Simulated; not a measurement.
# FeF6Rb3, r2SCAN: a self-consistent calculation at fixed positions

Program: an electronic-structure code (development build), plane waves with its own PAW datasets. The cell is a known structure type with other elements put in, then strained and with its atoms displaced. It was generated, and needn't be a real material.

## Input

Lengths are in Å, energies in eV and positions fractional. Keys for the starting density, mixing and convergence are left out.

```yaml
crystal:
  lattice:
    - [-0.072855, 4.313492, 4.390751]
    - [4.157577, -0.09633, 4.414225]
    - [4.242655, 4.422044, -0.181407]
  atoms:
    - { symbol: Fe, position: [0.997193, 0.032814, 0.973351] }
    - { symbol: F, position: [0.792764, 0.233291, 0.200547] }
    - { symbol: F, position: [0.218319, 0.812272, 0.229204] }
    - { symbol: F, position: [0.267028, 0.744427, 0.778051] }
    - { symbol: F, position: [0.775469, 0.188742, 0.837185] }
    - { symbol: F, position: [0.181072, 0.225478, 0.799762] }
    - { symbol: F, position: [0.789619, 0.737879, 0.228396] }
    - { symbol: Rb, position: [0.262383, 0.241192, 0.238036] }
    - { symbol: Rb, position: [0.690845, 0.782843, 0.793996] }
    - { symbol: Rb, position: [0.518429, 0.506872, 0.518048] }
kpoints:
  mp_grid: { grid: [4, 4, 4], shift: [0.5, 0.0, 0.5] }
magnetization:
  spin_polarized: false
scf:
  occupations: { method: fermi_dirac }
  lower_state_search: "off"
hamiltonian:
  pseudopotentials: { kind: paw }
  xc: r2scan
basis:
  ecutwfc: 500
```

## Result

- Free energy: -19184.9138 eV per cell, -1918.4914 eV per atom (its zero depends on the PAW datasets)
- Energy extrapolated to zero smearing: -19184.7885 eV per cell
- Valence electrons: 85
- k-points at the start of the run: 32
- Spin: not polarised

Electrons near each atom are the smooth valence density's integral over a sphere (radii in Å: Fe 1.40, F 0.96, Rb 1.40). The spheres may overlap, only waves up to 11 Å⁻¹ are summed, and the values aren't ionic charges.

| Atom | Electrons |
|---|---|
| Fe 1 | 17.73 |
| F 2 | 6.76 |
| F 3 | 6.71 |
| F 4 | 6.76 |
| F 5 | 6.90 |
| F 6 | 6.81 |
| F 7 | 6.72 |
| Rb 8 | 7.46 |
| Rb 9 | 7.46 |
| Rb 10 | 7.73 |

Long-wave Fourier components of the smooth valence density, as its integral over the cell times exp(-iG·r), in electrons:

| h k l | d, Å | Re | Im |
|---|---|---|---|
| 0 0 1 | 5.196 | 19.6 | 1.66 |
| 0 1 0 | 5.062 | 14.4 | -2.34 |
| 1 0 0 | 5.035 | 12.0 | 0.79 |
| 1 1 1 | 4.923 | 12.5 | 1.25 |
| 1 1 0 | 4.487 | 20.6 | -8.04 |
| 1 0 1 | 4.412 | 21.2 | 1.02 |
| 0 1 1 | 4.234 | 20.6 | -3.42 |
| 0 1 -1 | 3.221 | 16.5 | -7.60 |
| 1 0 -1 | 3.137 | 14.8 | 3.79 |
| 2 1 1 | 3.076 | 14.5 | -3.56 |
| 1 1 2 | 3.058 | 15.3 | 3.03 |
| 1 -1 0 | 3.053 | 13.7 | 6.27 |
| 1 2 1 | 3.026 | 12.3 | -9.54 |
| 1 1 -1 | 2.751 | 6.89 | -5.05 |

This state isn't known to be the ground state.
